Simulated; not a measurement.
# Ni4Mn2Sn2, PBE: a self-consistent calculation at fixed positions

Program: an electronic-structure code (development build), plane waves with its own PAW datasets. The cell is strained, with displaced atoms. It was generated, and needn't be a real material.

## Input

Lengths are in Å, energies in eV and positions fractional. Keys for the starting density, mixing and convergence are left out.

```yaml
crystal:
  lattice:
    - [-2.994588, 0.044605, 2.960378]
    - [3.089473, -0.092054, 3.055262]
    - [-0.136659, 6.165636, -0.047449]
  atoms:
    - { symbol: Ni, position: [0.034664, 0.504276, 0.238989] }
    - { symbol: Ni, position: [0.450425, 0.073212, 0.763147] }
    - { symbol: Ni, position: [0.006081, 0.522842, 0.795563] }
    - { symbol: Ni, position: [0.418266, 0.015167, 0.277505] }
    - { symbol: Mn, position: [0.004343, 0.040101, 0.989687] }
    - { symbol: Mn, position: [0.403446, 0.54762, 0.496323] }
    - { symbol: Sn, position: [0.896765, 0.041757, 0.514477] }
    - { symbol: Sn, position: [0.522275, 0.637491, 0.979554] }
kpoints:
  mp_grid: { grid: [4, 4, 3], shift: [0.0, 0.5, 0.0] }
magnetization:
  spin_polarized: false
scf:
  occupations: { method: fermi_dirac }
  lower_state_search: "off"
hamiltonian:
  pseudopotentials: { kind: paw }
  xc: pbe
basis:
  ecutwfc: 420
```

## Result

- Free energy: -43202.3640 eV per cell, -5400.2955 eV per atom (its zero depends on the PAW datasets)
- Energy extrapolated to zero smearing: -43202.0950 eV per cell
- Valence electrons: 130
- k-points at the start of the run: 24
- Spin: not polarised

Electrons near each atom are the smooth valence density's integral over a sphere (radii in Å: Ni 1.38, Mn 1.40, Sn 1.40). The spheres may overlap, only waves up to 11 Å⁻¹ are summed, and the values aren't ionic charges.

| Atom | Electrons |
|---|---|
| Ni 1 | 17.74 |
| Ni 2 | 17.96 |
| Ni 3 | 17.95 |
| Ni 4 | 17.83 |
| Mn 5 | 14.63 |
| Mn 6 | 14.54 |
| Sn 7 | 12.43 |
| Sn 8 | 12.62 |

Long-wave Fourier components of the smooth valence density, as its integral over the cell times exp(-iG·r), in electrons:

| h k l | d, Å | Re | Im |
|---|---|---|---|
| 0 0 1 | 6.160 | 4.33 | 2.75 |
| 0 1 0 | 4.342 | 1.98 | 0.06 |
| 1 0 0 | 4.210 | 2.54 | -16.0 |
| 0 1 -1 | 3.622 | -2.61 | 3.16 |
| 1 0 1 | 3.510 | 4.41 | 1.31 |
| 0 1 1 | 3.481 | 3.60 | 3.87 |
| 1 0 -1 | 3.443 | 16.4 | 3.46 |
| 0 0 2 | 3.080 | -14.6 | 15.1 |
| 1 -1 0 | 3.039 | -20.3 | 6.35 |
| 1 1 0 | 3.006 | -20.8 | -1.27 |
| 1 -1 1 | 2.774 | 5.47 | -3.11 |
| 1 1 -1 | 2.717 | -0.90 | -13.4 |
| 1 1 1 | 2.687 | -11.7 | -11.9 |
| 1 -1 -1 | 2.679 | -3.31 | -9.20 |

This state isn't known to be the ground state.
